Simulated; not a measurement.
# NiAl2H2, a composed functional: a self-consistent calculation at fixed positions

Program: an electronic-structure code (development build), plane waves with its own PAW datasets. The cell is a known structure type with other elements put in, then strained and with its atoms displaced. It was generated, and needn't be a real material.

## Input

Lengths are in Å, energies in eV and positions fractional. Keys for the starting density, mixing and convergence are left out.

```yaml
crystal:
  lattice:
    - [3.402993, 0.04636, -0.006767]
    - [-1.661347, 2.902579, -0.04301]
    - [-0.009968, -0.078913, 5.122063]
  atoms:
    - { symbol: Ni, position: [0.99825, 0.036704, 0.000993], spin: 2.0 }
    - { symbol: Al, position: [0.338875, 0.652433, 0.246198], spin: 0.0 }
    - { symbol: Al, position: [0.650093, 0.339425, 0.794785], spin: 0.0 }
    - { symbol: H, position: [0.332655, 0.658866, 0.444992], spin: 0.0 }
    - { symbol: H, position: [0.663666, 0.349335, 0.52115], spin: 0.0 }
kpoints:
  mp_grid: { grid: [4, 4, 2], shift: [0, 0, 0] }
magnetization:
  spin_polarized: true
scf:
  occupations: { method: fermi_dirac }
hamiltonian:
  pseudopotentials: { kind: paw }
  xc:
    exchange: hjs_pbesol
    correlation: pbesol
    exx: { coeff: 0.267, omega: 0.223 }
basis:
  ecutwfc: 420
```

## Result

The hybrid ran on the mesh above. Its free energy and density were then corrected to a 6×6×4 mesh, by adding the change that a PBEsol run showed between the two meshes.

- Free energy: -6895.6151 eV per cell, -1379.1230 eV per atom (its zero depends on the PAW datasets)
- Valence electrons: 26
- k-points at the start of the run: 20
- Spin: collinear, with every site's spin moment under 0.01 μB

Electrons near each atom are the smooth valence density's integral over a sphere (radii in Å: Ni 1.38, Al 1.40, H 0.66). The spheres may overlap, only waves up to 11 Å⁻¹ are summed, and the values aren't ionic charges.

| Atom | Electrons |
|---|---|
| Ni 1 | 18.30 |
| Al 2 | 3.03 |
| Al 3 | 2.77 |
| H 4 | 0.94 |
| H 5 | 0.76 |

Long-wave Fourier components of the smooth valence density, as its integral over the cell times exp(-iG·r), in electrons:

| h k l | d, Å | Re | Im |
|---|---|---|---|
| 0 0 1 | 5.120 | 15.0 | -0.34 |
| 1 0 0 | 2.976 | 12.4 | 0.06 |
| 0 1 0 | 2.924 | 11.8 | -3.08 |
| 1 -1 0 | 2.906 | 12.1 | 3.30 |
| 1 0 -1 | 2.594 | 14.0 | 0.26 |
| 0 1 -1 | 2.574 | 12.4 | -3.03 |
| 0 0 2 | 2.560 | 13.7 | 0.17 |
| 1 0 1 | 2.552 | 12.6 | 0.21 |
| 1 -1 1 | 2.541 | 13.3 | 2.94 |
| 1 -1 -1 | 2.514 | 12.1 | 2.94 |
| 0 1 1 | 2.506 | 13.3 | -2.96 |
| 1 0 -2 | 1.959 | 9.11 | 0.26 |
| 0 1 -2 | 1.957 | 9.96 | -2.14 |
| 1 -1 2 | 1.933 | 8.85 | 2.22 |

This state isn't known to be the ground state.
